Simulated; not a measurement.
# Au2GeSe4S, PBE with spin-orbit coupling: a self-consistent calculation at fixed positions

Program: an electronic-structure code (development build), plane waves with its own PAW datasets. The cell is a crystal's, with a point defect. It was generated, and needn't be a real material.

## Input

Lengths are in Å, energies in eV and positions fractional. Keys for the starting density, mixing and convergence are left out.

```yaml
crystal:
  lattice:
    - [-0.020542, 5.781108, -0.013663]
    - [5.826173, -0.020542, -0.035046]
    - [2.937556, 2.893827, -5.722064]
  atoms:
    - { symbol: Au, position: [0.251983, 0.733907, 0.530814] }
    - { symbol: Ge, position: [0.693571, 0.264688, 0.490759] }
    - { symbol: Se, position: [0.85855, 0.260073, 0.755183] }
    - { symbol: Se, position: [0.713583, 0.652815, 0.230411] }
    - { symbol: Se, position: [0.352522, 0.913986, 0.770609] }
    - { symbol: Se, position: [0.072121, 0.111821, 0.254173] }
    - { symbol: Au, position: [0.488426, 0.546101, 0.972101] }
    - { symbol: S, position: [0.143907, 0.75662, 0.167044] }
kpoints:
  mp_grid: { grid: [4, 4, 3], shift: [0.0, 0.5, 0.5] }
magnetization:
  noncollinear: true
  spin_orbit: true
scf:
  occupations: { method: methfessel_paxton, width: 0.2564 }
hamiltonian:
  pseudopotentials: { kind: paw_fr }
  xc: pbe
basis:
  ecutwfc: 420
```

## Result

- Free energy: -53444.3431 eV per cell, -6680.5429 eV per atom (its zero depends on the PAW datasets)
- Energy extrapolated to zero smearing: -53444.3452 eV per cell
- Valence electrons: 122
- k-points at the start of the run: 24
- Spin: spinor wavefunctions, with every site's spin moment under 0.01 μB

Electrons near each atom are the smooth valence density's integral over a sphere (radii in Å: Au 1.40, Ge 1.40, Se 1.40, S 1.32). The spheres may overlap, only waves up to 11 Å⁻¹ are summed, and the values aren't ionic charges.

| Atom | Electrons |
|---|---|
| Au 1 | 17.69 |
| Ge 2 | 13.26 |
| Se 3 | 14.87 |
| Se 4 | 15.10 |
| Se 5 | 15.35 |
| Se 6 | 14.95 |
| Au 7 | 17.78 |
| S 8 | 5.41 |

Long-wave Fourier components of the smooth valence density, as its integral over the cell times exp(-iG·r), in electrons:

| h k l | d, Å | Re | Im |
|---|---|---|---|
| 0 0 1 | 5.697 | -6.28 | 1.33 |
| 0 1 1 | 5.213 | -3.67 | 10.1 |
| 1 0 1 | 5.165 | -3.15 | -11.4 |
| 0 1 0 | 5.162 | -4.24 | 8.52 |
| 1 0 0 | 5.146 | -7.71 | -2.21 |
| 1 -1 0 | 4.118 | -11.8 | 0.65 |
| 1 1 1 | 4.089 | -7.99 | 4.54 |
| 1 -1 -1 | 3.346 | 38.3 | 45.2 |
| 1 1 2 | 3.341 | 31.9 | 38.9 |
| 1 -1 1 | 3.329 | 24.7 | -34.1 |
| 1 1 0 | 3.303 | 41.2 | -35.6 |
| 0 1 2 | 3.200 | -15.3 | 8.11 |
| 1 0 2 | 3.181 | -26.7 | -13.8 |
| 1 0 -1 | 3.167 | -16.0 | 11.9 |

This state isn't known to be the ground state.
